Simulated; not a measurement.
# RhAs, a composed functional: a self-consistent calculation at fixed positions

Program: an electronic-structure code (development build), plane waves with its own PAW datasets. The cell is a known structure type with other elements put in, at an estimated volume. It was generated, and needn't be a real material.

## Input

Lengths are in Å, energies in eV and positions fractional. Keys for the starting density, mixing and convergence are left out.

```yaml
crystal:
  lattice:
    - [0.0, 2.61318853, 2.61318853]
    - [2.61318853, 0.0, 2.61318853]
    - [2.61318853, 2.61318853, 0.0]
  atoms:
    - { symbol: Rh, position: [0.0, 0.0, 0.0] }
    - { symbol: As, position: [0.5, 0.5, 0.5] }
kpoints:
  mp_grid: { grid: [6, 6, 6], shift: [0.0, 0.0, 0.0] }
magnetization:
  spin_polarized: false
scf:
  occupations: { method: cold, width: 0.0975 }
  lower_state_search: "off"
hamiltonian:
  pseudopotentials: { kind: paw }
  xc: { exchange: rpbe, correlation: none }
basis:
  ecutwfc: 420
```

## Result

- Free energy: -11162.9925 eV per cell, -5581.4963 eV per atom (its zero depends on the PAW datasets)
- Energy extrapolated to zero smearing: -11162.9925 eV per cell
- Valence electrons: 32
- k-points at the start of the run: 16
- Spin: not polarised

Electrons near each atom are the smooth valence density's integral over a sphere (radii in Å: Rh 1.40, As 1.40). The spheres may overlap, only waves up to 11 Å⁻¹ are summed, and the values aren't ionic charges.

| Atom | Electrons |
|---|---|
| Rh 1 | 16.20 |
| As 2 | 14.11 |

Long-wave Fourier components of the smooth valence density, as the integral over the cell of the density times exp(-iG·r), in electrons:

| h k l | d, Å | Re | Im |
|---|---|---|---|
| 0 1 0 | 3.018 | 0.73 | 0.00 |
| 1 0 0 | 3.018 | 0.73 | 0.00 |
| 1 1 1 | 3.018 | 0.73 | 0.00 |
| 0 0 1 | 3.018 | 0.73 | 0.00 |
| 0 1 1 | 2.613 | 18.5 | 0.00 |
| 1 0 1 | 2.613 | 18.5 | 0.00 |
| 1 1 0 | 2.613 | 18.5 | 0.00 |
| 0 1 -1 | 1.848 | 12.4 | 0.00 |
| 1 0 -1 | 1.848 | 12.4 | 0.00 |
| 1 1 2 | 1.848 | 12.4 | 0.00 |
| 1 2 1 | 1.848 | 12.4 | 0.00 |
| 1 -1 0 | 1.848 | 12.4 | 0.00 |
| 2 1 1 | 1.848 | 12.4 | 0.00 |
| 0 2 1 | 1.576 | -1.18 | 0.00 |

This state isn't known to be the ground state.
